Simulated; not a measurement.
# Te2Dy6Fe, a composed functional: a self-consistent calculation at fixed positions

Program: an electronic-structure code (development build), plane waves with its own PAW datasets. The cell is a slab in vacuum. It was generated, and needn't be a real material.

## Input

Lengths are in Å, energies in eV and positions fractional. Keys for the starting density, mixing and convergence are left out.

```yaml
crystal:
  lattice:
    - [9.215, 0.0, 0.0]
    - [3.846983, 7.439764, 0.0]
    - [0.0, 0.0, 12.458561]
  atoms:
    - { symbol: Te, position: [0.422343, 0.293532, 0.049626] }
    - { symbol: Te, position: [0.892752, 0.594281, 0.259373] }
    - { symbol: Dy, position: [0.025295, 0.571705, 0.023921] }
    - { symbol: Dy, position: [0.685242, 0.364031, 0.148952] }
    - { symbol: Dy, position: [0.555289, 0.94024, 0.20744] }
    - { symbol: Fe, position: [0.033709, 0.977786, 0.050018] }
    - { symbol: Dy, position: [0.1023, 0.202351, 0.154703] }
    - { symbol: Dy, position: [0.358801, 0.706832, 0.073575] }
    - { symbol: Dy, position: [0.9474, 0.911845, 0.236993] }
kpoints:
  mp_grid: { grid: [3, 3, 1], shift: [0.0, 0.5, 0.0] }
magnetization:
  spin_polarized: false
scf:
  occupations: { method: gaussian, width: 0.2051 }
  lower_state_search: "off"
hamiltonian:
  pseudopotentials: { kind: paw }
  xc: { exchange: rpw86, correlation: lda }
basis:
  ecutwfc: 420
```

## Result

- Free energy: -83180.8588 eV per cell, -9242.3176 eV per atom (its zero depends on the PAW datasets)
- Energy extrapolated to zero smearing: -83179.9541 eV per cell
- Valence electrons: 168
- k-points at the start of the run: 5
- Spin: not polarised

Electrons near each atom are the smooth valence density's integral over a sphere (radii in Å: Te 1.40, Dy 1.40, Fe 1.40). The spheres may overlap, only waves up to 11 Å⁻¹ are summed, and the values aren't ionic charges.

| Atom | Electrons |
|---|---|
| Te 1 | 14.21 |
| Te 2 | 14.26 |
| Dy 3 | 17.86 |
| Dy 4 | 17.89 |
| Dy 5 | 17.85 |
| Fe 6 | 15.49 |
| Dy 7 | 17.98 |
| Dy 8 | 17.91 |
| Dy 9 | 17.98 |

Long-wave Fourier components of the smooth valence density, as the integral over the cell of the density times exp(-iG·r), in electrons:

| h k l | d, Å | Re | Im |
|---|---|---|---|
| 0 0 1 | 12.459 | 94.1 | -106 |
| 1 0 0 | 8.185 | 27.7 | 0.00 |
| 1 1 0 | 7.473 | 3.96 | 5.93 |
| 0 1 0 | 7.440 | 3.71 | 6.60 |
| 1 0 1 | 6.841 | 24.7 | -35.7 |
| 1 0 -1 | 6.841 | -5.86 | -3.00 |
| 1 1 1 | 6.408 | 11.5 | 6.81 |
| 1 1 -1 | 6.408 | 19.2 | 1.71 |
| 0 1 1 | 6.388 | -2.88 | -16.5 |
| 0 1 -1 | 6.388 | -11.0 | 9.20 |
| 0 0 2 | 6.229 | -7.22 | -79.5 |
| 1 0 2 | 4.957 | -12.2 | -34.0 |
| 1 0 -2 | 4.957 | 4.41 | -38.8 |
| 1 1 2 | 4.785 | 6.41 | -8.89 |

A later search on this cell and these settings reached a state 1.3 meV per atom lower, so the state above isn't the ground state. Spin polarisation was switched off, and a magnetic state may lie much lower.
